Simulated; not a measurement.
# F6TlCs3, PBEsol: a self-consistent calculation at fixed positions

Program: an electronic-structure code (development build), plane waves with its own PAW datasets. The cell is strained, with displaced atoms. It was generated, and needn't be a real material.

## Input

Lengths are in Å, energies in eV and positions fractional. Keys for the starting density, mixing and convergence are left out.

```yaml
crystal:
  lattice:
    - [-0.031047, 6.661171, 0.121064]
    - [6.582458, -0.031047, 0.010507]
    - [3.268247, 3.229123, -4.683374]
  atoms:
    - { symbol: F, position: [0.988462, 0.280329, 0.003057], spin: 0.1 }
    - { symbol: F, position: [0.247807, 0.984023, 0.047927], spin: 0.1 }
    - { symbol: F, position: [0.976064, 0.673396, 0.025571], spin: 0.1 }
    - { symbol: F, position: [0.709617, 0.020113, 0.974482], spin: 0.1 }
    - { symbol: Tl, position: [0.994982, 0.033424, 0.963036], spin: 0.1 }
    - { symbol: F, position: [0.217243, 0.179055, 0.576785], spin: 0.1 }
    - { symbol: F, position: [0.808423, 0.779344, 0.426503], spin: 0.1 }
    - { symbol: Cs, position: [0.499975, 0.504594, 0.992353], spin: 0.1 }
    - { symbol: Cs, position: [0.73471, 0.254132, 0.511823], spin: 0.1 }
    - { symbol: Cs, position: [0.231625, 0.759125, 0.509547], spin: 0.1 }
kpoints:
  mp_grid: { grid: [3, 4, 4], shift: [0.5, 0.5, 0.0] }
magnetization:
  spin_polarized: true
scf:
  occupations: { method: fermi_dirac, width: 0.0425 }
hamiltonian:
  pseudopotentials: { kind: paw }
  xc: pbesol
basis:
  ecutwfc: 420
total_charge: 1.0
```

## Result

- Free energy: -32862.7631 eV per cell, -3286.2763 eV per atom (its zero depends on the PAW datasets)
- Energy extrapolated to zero smearing: -32862.7528 eV per cell
- Valence electrons: 81
- k-points at the start of the run: 24
- Spin: collinear
- Total spin moment of the cell: about 1.0 μB

Electrons near each atom are the smooth valence density's integral over a sphere (radii in Å: F 0.96, Tl 1.40, Cs 1.40). The spheres may overlap, only waves up to 11 Å⁻¹ are summed, and the values aren't ionic charges. The spin moments are the program's own, from other spheres that don't overlap.

| Atom | Electrons | Spin moment, μB |
|---|---|---|
| F 1 | 6.82 | 0.13 |
| F 2 | 6.67 | 0.18 |
| F 3 | 6.63 | 0.17 |
| F 4 | 6.75 | 0.12 |
| Tl 5 | 12.53 | 0.16 |
| F 6 | 6.77 | 0.04 |
| F 7 | 6.63 | 0.11 |
| Cs 8 | 6.66 | 0.01 |
| Cs 9 | 6.71 | 0.01 |
| Cs 10 | 6.70 | 0.01 |

Long-wave Fourier components of the smooth valence density, as its integral over the cell times exp(-iG·r), in electrons:

| h k l | d, Å | Re | Im |
|---|---|---|---|
| 1 0 0 | 5.546 | 19.4 | 1.33 |
| 0 1 0 | 5.418 | 16.8 | -2.09 |
| 0 1 1 | 5.401 | 15.5 | -0.91 |
| 1 0 1 | 5.360 | 14.5 | 2.01 |
| 0 0 1 | 4.747 | 17.4 | 1.25 |
| 1 -1 0 | 4.703 | 9.65 | -2.30 |
| 1 1 1 | 4.659 | 9.82 | 0.39 |
| 1 -1 -1 | 3.380 | 5.64 | 3.55 |
| 1 1 0 | 3.372 | 4.79 | -2.48 |
| 2 0 1 | 3.329 | 30.8 | 0.96 |
| 1 -1 1 | 3.303 | -1.75 | 6.51 |
| 0 2 1 | 3.291 | 31.1 | -2.64 |
| 1 1 2 | 3.280 | -0.93 | 1.39 |
| 1 0 -1 | 2.899 | 7.87 | 1.71 |

This state isn't known to be the ground state.
